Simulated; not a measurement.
# Ga4O8H4, r2SCAN: a self-consistent calculation at fixed positions

Program: an electronic-structure code (development build), plane waves with its own PAW datasets. The cell is disordered. It was generated, and needn't be a real material.

## Input

Lengths are in Å, energies in eV and positions fractional. Keys for the starting density, mixing and convergence are left out.

```yaml
crystal:
  lattice:
    - [4.907381, 0.253748, -0.381881]
    - [0.435237, 5.634074, -0.433071]
    - [0.637749, 1.125898, 5.126285]
  atoms:
    - { symbol: Ga, position: [0.981946, 0.670075, 0.600747] }
    - { symbol: Ga, position: [0.219487, 0.889875, 0.171339] }
    - { symbol: Ga, position: [0.687875, 0.403763, 0.365293] }
    - { symbol: Ga, position: [0.505031, 0.097877, 0.7598] }
    - { symbol: O, position: [0.708854, 0.91717, 0.295296] }
    - { symbol: O, position: [0.111024, 0.052305, 0.56001] }
    - { symbol: O, position: [0.942625, 0.162511, 0.863678] }
    - { symbol: O, position: [0.058663, 0.479177, 0.067534] }
    - { symbol: O, position: [0.378637, 0.259032, 0.136235] }
    - { symbol: O, position: [0.834314, 0.822899, 0.973653] }
    - { symbol: O, position: [0.409234, 0.512948, 0.7346] }
    - { symbol: O, position: [0.70337, 0.528254, 0.935025] }
    - { symbol: H, position: [0.27406, 0.525799, 0.30918] }
    - { symbol: H, position: [0.448306, 0.744627, 0.87906] }
    - { symbol: H, position: [0.072881, 0.228451, 0.285615] }
    - { symbol: H, position: [0.560887, 0.765973, 0.60856] }
kpoints:
  mp_grid: { grid: [4, 3, 4], shift: [0.5, 0.5, 0.5] }
magnetization:
  spin_polarized: false
scf:
  occupations: { method: fermi_dirac }
  lower_state_search: "off"
hamiltonian:
  pseudopotentials: { kind: paw }
  xc: r2scan
basis:
  ecutwfc: 500
```

## Result

- Free energy: -19743.0211 eV per cell, -1233.9388 eV per atom (its zero depends on the PAW datasets)
- Energy extrapolated to zero smearing: -19742.9248 eV per cell
- Valence electrons: 104
- k-points at the start of the run: 24
- Spin: not polarised

Electrons near each atom are the smooth valence density's integral over a sphere (radii in Å: Ga 1.40, O 0.95, H 0.66). The spheres may overlap, only waves up to 11 Å⁻¹ are summed, and the values aren't ionic charges.

| Atom | Electrons |
|---|---|
| Ga 1 | 11.79 |
| Ga 2 | 11.77 |
| Ga 3 | 11.74 |
| Ga 4 | 11.71 |
| O 5 | 5.39 |
| O 6 | 5.44 |
| O 7 | 5.36 |
| O 8 | 5.39 |
| O 9 | 5.45 |
| O 10 | 5.41 |
| O 11 | 5.47 |
| O 12 | 5.43 |
| H 13 | 0.52 |
| H 14 | 0.53 |
| H 15 | 0.46 |
| H 16 | 0.49 |

Long-wave Fourier components of the smooth valence density, as the integral over the cell of the density times exp(-iG·r), in electrons:

| h k l | d, Å | Re | Im |
|---|---|---|---|
| 0 1 0 | 5.561 | 1.20 | 1.57 |
| 0 0 1 | 5.226 | 4.25 | 2.06 |
| 1 0 0 | 4.881 | 2.38 | 4.64 |
| 0 1 1 | 4.108 | 4.76 | -0.67 |
| 1 1 0 | 3.924 | -0.48 | 3.91 |
| 1 0 1 | 3.635 | -4.44 | -5.72 |
| 0 1 -1 | 3.566 | 2.14 | -1.79 |
| 1 0 -1 | 3.503 | 0.29 | -2.54 |
| 1 -1 0 | 3.457 | -1.74 | -24.7 |
| 1 1 1 | 3.353 | -14.5 | -10.2 |
| 1 -1 -1 | 2.969 | 6.42 | 6.50 |
| 1 1 -1 | 2.959 | 4.63 | 6.31 |
| 1 -1 1 | 2.805 | -2.54 | 7.45 |
| 0 2 0 | 2.780 | 10.7 | 1.08 |

This state isn't known to be the ground state.
